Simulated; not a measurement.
# Sc2P2O8, BLYP: a self-consistent calculation at fixed positions

Program: an electronic-structure code (development build), plane waves with its own PAW datasets. The cell is a slab in vacuum. It was generated, and needn't be a real material.

## Input

Lengths are in Å, energies in eV and positions fractional. Keys for the starting density, mixing and convergence are left out.

```yaml
crystal:
  lattice:
    - [5.675251, 0.0, 0.0]
    - [1.353689, 5.243284, 0.0]
    - [0.0, 0.0, 20.94623936]
  atoms:
    - { symbol: Sc, position: [0.578179, 0.128724, 0.56267928] }
    - { symbol: Sc, position: [0.977962, 0.511208, 0.51265989] }
    - { symbol: P, position: [0.779052, 0.273895, 0.40766369] }
    - { symbol: P, position: [0.379201, 0.889877, 0.46089143] }
    - { symbol: O, position: [0.933092, 0.844791, 0.58077109] }
    - { symbol: O, position: [0.199106, 0.719898, 0.46147499] }
    - { symbol: O, position: [0.294714, 0.491033, 0.57836442] }
    - { symbol: O, position: [0.823472, 0.38021, 0.59419923] }
    - { symbol: O, position: [0.623273, 0.79377, 0.49435074] }
    - { symbol: O, position: [0.734234, 0.2555, 0.48108261] }
    - { symbol: O, position: [0.26751, 0.146369, 0.49505053] }
    - { symbol: O, position: [0.949538, 0.446306, 0.40580077] }
kpoints:
  mp_grid: { grid: [4, 4, 1], shift: [0.0, 0.5, 0.0] }
magnetization:
  spin_polarized: false
scf:
  occupations: { method: methfessel_paxton, width: 0.0583 }
  lower_state_search: "off"
hamiltonian:
  pseudopotentials: { kind: paw }
  xc: blyp
efield:
  axis: 3
  dipole_correction: true
  amplitude: 0.283
basis:
  ecutwfc: 420
```

## Result

- Free energy: -10358.9900 eV per cell, -863.2492 eV per atom (its zero depends on the PAW datasets)
- Energy extrapolated to zero smearing: -10358.9889 eV per cell
- Valence electrons: 80
- k-points at the start of the run: 8
- Spin: not polarised

Electrons near each atom are the smooth valence density's integral over a sphere (radii in Å: Sc 1.40, P 1.39, O 0.95). The spheres may overlap, only waves up to 11 Å⁻¹ are summed, and the values aren't ionic charges.

| Atom | Electrons |
|---|---|
| Sc 1 | 9.53 |
| Sc 2 | 9.70 |
| P 3 | 6.83 |
| P 4 | 8.24 |
| O 5 | 5.35 |
| O 6 | 5.81 |
| O 7 | 5.37 |
| O 8 | 5.38 |
| O 9 | 5.89 |
| O 10 | 5.88 |
| O 11 | 5.87 |
| O 12 | 5.85 |

Long-wave Fourier components of the smooth valence density, as its integral over the cell times exp(-iG·r), in electrons:

| h k l | d, Å | Re | Im |
|---|---|---|---|
| 0 0 1 | 20.946 | -73.6 | 4.36 |
| 0 0 2 | 10.473 | 56.5 | -7.65 |
| 0 0 3 | 6.982 | -34.5 | 8.94 |
| 1 0 0 | 5.495 | 7.37 | 8.68 |
| 1 0 1 | 5.315 | -7.38 | -9.02 |
| 1 0 -1 | 5.315 | -4.55 | -5.19 |
| 0 1 0 | 5.243 | -8.98 | -7.35 |
| 0 0 4 | 5.237 | 14.2 | -7.65 |
| 0 1 1 | 5.086 | 8.11 | 6.85 |
| 0 1 -1 | 5.086 | 6.72 | 5.23 |
| 1 0 2 | 4.866 | 5.20 | 6.31 |
| 1 0 -2 | 4.866 | -0.41 | -0.06 |
| 0 1 2 | 4.689 | -5.14 | -4.00 |
| 0 1 -2 | 4.689 | -1.70 | -1.45 |

This state isn't known to be the ground state.
